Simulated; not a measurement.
# V4K4Mn2, a composed functional: a self-consistent calculation at fixed positions

Program: an electronic-structure code (development build), plane waves with its own PAW datasets. The cell is a known structure type with other elements put in, at an estimated volume. It was generated, and needn't be a real material.

## Input

Lengths are in Å, energies in eV and positions fractional. Keys for the starting density, mixing and convergence are left out.

```yaml
crystal:
  lattice:
    - [0.0, 0.0, 6.306516]
    - [6.861651, 0.0, 0.0]
    - [3.430825, 6.471221, -3.153258]
  atoms:
    - { symbol: V, position: [0.8911, 0.31, 0.7822] }
    - { symbol: V, position: [0.1089, 0.69, 0.2178] }
    - { symbol: V, position: [0.6089, 0.0922, 0.2178] }
    - { symbol: V, position: [0.3911, 0.9078, 0.7822] }
    - { symbol: K, position: [0.1445, 0.1835, 0.289] }
    - { symbol: K, position: [0.8555, 0.8165, 0.711] }
    - { symbol: K, position: [0.3555, 0.4725, 0.711] }
    - { symbol: K, position: [0.6445, 0.5275, 0.289] }
    - { symbol: Mn, position: [0.25, 0.0, 0.0] }
    - { symbol: Mn, position: [0.75, 0.0, 0.0] }
kpoints:
  mp_grid: { grid: [3, 3, 3], shift: [0.0, 0.0, 0.0] }
magnetization:
  spin_polarized: false
scf:
  occupations: { method: gaussian, width: 0.2774 }
  lower_state_search: "off"
hamiltonian:
  pseudopotentials: { kind: paw }
  xc: { exchange: r2scan, correlation: pbesol }
basis:
  ecutwfc: 500
```

## Result

- Free energy: -25661.3748 eV per cell, -2566.1375 eV per atom (its zero depends on the PAW datasets)
- Energy extrapolated to zero smearing: -25661.0954 eV per cell
- Valence electrons: 118
- k-points at the start of the run: 8
- Spin: not polarised

Electrons near each atom are the smooth valence density's integral over a sphere (radii in Å: V 1.40, K 1.40, Mn 1.40). The spheres may overlap, only waves up to 11 Å⁻¹ are summed, and the values aren't ionic charges.

| Atom | Electrons |
|---|---|
| V 1 | 11.81 |
| V 2 | 11.81 |
| V 3 | 11.81 |
| V 4 | 11.81 |
| K 5 | 7.92 |
| K 6 | 7.92 |
| K 7 | 7.92 |
| K 8 | 7.92 |
| Mn 9 | 14.43 |
| Mn 10 | 14.43 |

Long-wave Fourier components of the smooth valence density, as its integral over the cell times exp(-iG·r), in electrons:

| h k l | d, Å | Re | Im |
|---|---|---|---|
| 0 0 1 | 6.471 | 29.8 | 0.00 |
| 0 1 0 | 6.062 | 29.5 | 0.00 |
| 0 1 1 | 6.062 | 29.5 | 0.00 |
| 1 1 1 | 3.773 | 14.9 | 0.00 |
| 1 1 -1 | 3.773 | -14.9 | 0.00 |
| 1 -1 0 | 3.773 | -14.9 | 0.00 |
| 1 -1 -2 | 3.773 | 14.9 | 0.00 |
| 0 1 2 | 3.652 | 27.7 | 0.00 |
| 0 1 -1 | 3.652 | 27.7 | 0.00 |
| 0 2 1 | 3.431 | -19.3 | 0.00 |
| 0 0 2 | 3.236 | -29.0 | 0.00 |
| 2 0 -1 | 3.153 | 33.3 | 0.00 |
| 0 2 0 | 3.031 | 17.9 | 0.00 |
| 0 2 2 | 3.031 | 17.9 | 0.00 |

This state isn't known to be the ground state.
